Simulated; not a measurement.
# CdMgLi2O6, LDA: a self-consistent calculation at fixed positions

Program: an electronic-structure code (development build), plane waves with its own PAW datasets. The cell is a known structure type with other elements put in, then strained and with its atoms displaced. It was generated, and needn't be a real material.

## Input

Lengths are in Å, energies in eV and positions fractional. Keys for the starting density, mixing and convergence are left out.

```yaml
crystal:
  lattice:
    - [2.506015, 4.362576, -0.04584]
    - [-2.431898, 4.319785, -0.034967]
    - [-0.036573, -2.945039, 5.526433]
  atoms:
    - { symbol: Cd, position: [0.968617, 0.048916, 0.01051] }
    - { symbol: Mg, position: [0.492104, 0.513336, 0.520703] }
    - { symbol: Li, position: [0.279946, 0.24221, 0.728939] }
    - { symbol: Li, position: [0.733463, 0.760986, 0.208536] }
    - { symbol: O, position: [0.771197, 0.785735, 0.826876] }
    - { symbol: O, position: [0.259727, 0.763727, 0.790025] }
    - { symbol: O, position: [0.767105, 0.301703, 0.820327] }
    - { symbol: O, position: [0.235828, 0.247198, 0.172954] }
    - { symbol: O, position: [0.690252, 0.253804, 0.193161] }
    - { symbol: O, position: [0.252705, 0.648827, 0.171129] }
kpoints:
  mp_grid: { grid: [4, 5, 4], shift: [0.5, 0.5, 0.5] }
magnetization:
  spin_polarized: false
scf:
  occupations: { method: cold, width: 0.0184 }
  lower_state_search: "off"
hamiltonian:
  pseudopotentials: { kind: paw }
  xc: lda
total_charge: -2
basis:
  ecutwfc: 420
```

## Result

- Free energy: -13728.6770 eV per cell, -1372.8677 eV per atom (its zero depends on the PAW datasets)
- Energy extrapolated to zero smearing: -13728.6769 eV per cell
- Valence electrons: 74
- k-points at the start of the run: 40
- Spin: not polarised

Electrons near each atom are the smooth valence density's integral over a sphere (radii in Å: Cd 1.40, Mg 1.40, Li 1.40, O 0.95). The spheres may overlap, only waves up to 11 Å⁻¹ are summed, and the values aren't ionic charges.

| Atom | Electrons |
|---|---|
| Cd 1 | 21.43 |
| Mg 2 | 9.38 |
| Li 3 | 2.54 |
| Li 4 | 2.57 |
| O 5 | 5.74 |
| O 6 | 5.62 |
| O 7 | 5.82 |
| O 8 | 5.71 |
| O 9 | 5.71 |
| O 10 | 5.52 |

Long-wave Fourier components of the smooth valence density, as its integral over the cell times exp(-iG·r), in electrons:

| h k l | d, Å | Re | Im |
|---|---|---|---|
| 0 0 1 | 5.499 | 22.7 | 0.49 |
| 1 1 -1 | 4.216 | 5.30 | -1.25 |
| 1 0 0 | 4.169 | 6.24 | 2.35 |
| 0 1 0 | 4.120 | 4.08 | -4.88 |
| 1 0 -1 | 3.850 | 27.0 | 4.32 |
| 1 1 0 | 3.812 | 27.6 | 1.30 |
| 0 1 -1 | 3.794 | 27.7 | -5.68 |
| 1 1 -2 | 3.018 | 13.4 | -0.79 |
| 1 0 1 | 2.965 | 15.9 | 3.72 |
| 0 1 1 | 2.955 | 12.0 | -3.99 |
| 0 0 2 | 2.749 | -1.08 | -5.64 |
| 1 0 -2 | 2.639 | 14.3 | 0.85 |
| 0 1 -2 | 2.615 | 11.3 | -4.50 |
| 1 1 1 | 2.603 | 10.1 | 0.95 |

This state isn't known to be the ground state.
